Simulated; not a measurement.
# Cu2O2, r2SCAN: a self-consistent calculation at fixed positions

Program: an electronic-structure code (development build), plane waves with its own PAW datasets. The cell is a known structure type with other elements put in, at an estimated volume. It was generated, and needn't be a real material.

## Input

Lengths are in Å, energies in eV and positions fractional. Keys for the starting density, mixing and convergence are left out.

```yaml
crystal:
  lattice:
    - [4.28922656, 2.14461328, 2.14461328]
    - [2.14461328, 4.28922656, 2.14461328]
    - [2.14461328, 2.14461328, 4.28922656]
  atoms:
    - { symbol: Cu, position: [0.0, 0.0, 0.0], spin: 1.0 }
    - { symbol: Cu, position: [0.5, 0.5, 0.5], spin: 1.0 }
    - { symbol: O, position: [0.25, 0.25, 0.25] }
    - { symbol: O, position: [0.75, 0.75, 0.75] }
kpoints:
  mp_grid: { grid: [7, 7, 7], shift: [0.0, 0.0, 0.0] }
magnetization:
  spin_polarized: true
scf:
  occupations: { method: fermi_dirac, width: 0.0269 }
hamiltonian:
  pseudopotentials: { kind: paw }
  xc: r2scan
basis:
  ecutwfc: 500
```

## Result

- Free energy: -14396.7113 eV per cell, -3599.1778 eV per atom (its zero depends on the PAW datasets)
- Energy extrapolated to zero smearing: -14396.7101 eV per cell
- Valence electrons: 50
- k-points at the start of the run: 44
- Spin: collinear
- Total spin moment of the cell: about 2.0 μB

Electrons near each atom are the smooth valence density's integral over a sphere (radii in Å: Cu 1.40, O 0.95). The spheres may overlap, only waves up to 11 Å⁻¹ are summed, and the values aren't ionic charges. The spin moments are the program's own, from other spheres that don't overlap.

| Atom | Electrons | Spin moment, μB |
|---|---|---|
| Cu 1 | 18.58 | 0.64 |
| Cu 2 | 18.58 | 0.64 |
| O 3 | 5.69 | 0.38 |
| O 4 | 5.69 | 0.38 |

Long-wave Fourier components of the smooth valence density, as its integral over the cell times exp(-iG·r), in electrons:

| h k l | d, Å | Re | Im |
|---|---|---|---|
| 2 2 2 | 2.476 | 18.6 | 0.00 |
| 0 1 1 | 2.476 | 18.6 | 0.00 |
| 1 0 1 | 2.476 | 18.6 | 0.00 |
| 1 1 0 | 2.476 | 18.6 | 0.00 |
| 1 1 2 | 2.145 | 30.6 | 0.00 |
| 1 2 1 | 2.145 | 30.6 | 0.00 |
| 2 1 1 | 2.145 | 30.6 | 0.00 |
| 2 3 3 | 1.516 | 21.2 | 0.00 |
| 0 1 -1 | 1.516 | 21.2 | 0.00 |
| 1 0 -1 | 1.516 | 21.2 | 0.00 |
| 1 -1 0 | 1.516 | 21.2 | 0.00 |
| 3 2 3 | 1.516 | 21.2 | 0.00 |
| 3 3 2 | 1.516 | 21.2 | 0.00 |
| 1 3 2 | 1.293 | 11.8 | 0.00 |

This state isn't known to be the ground state.
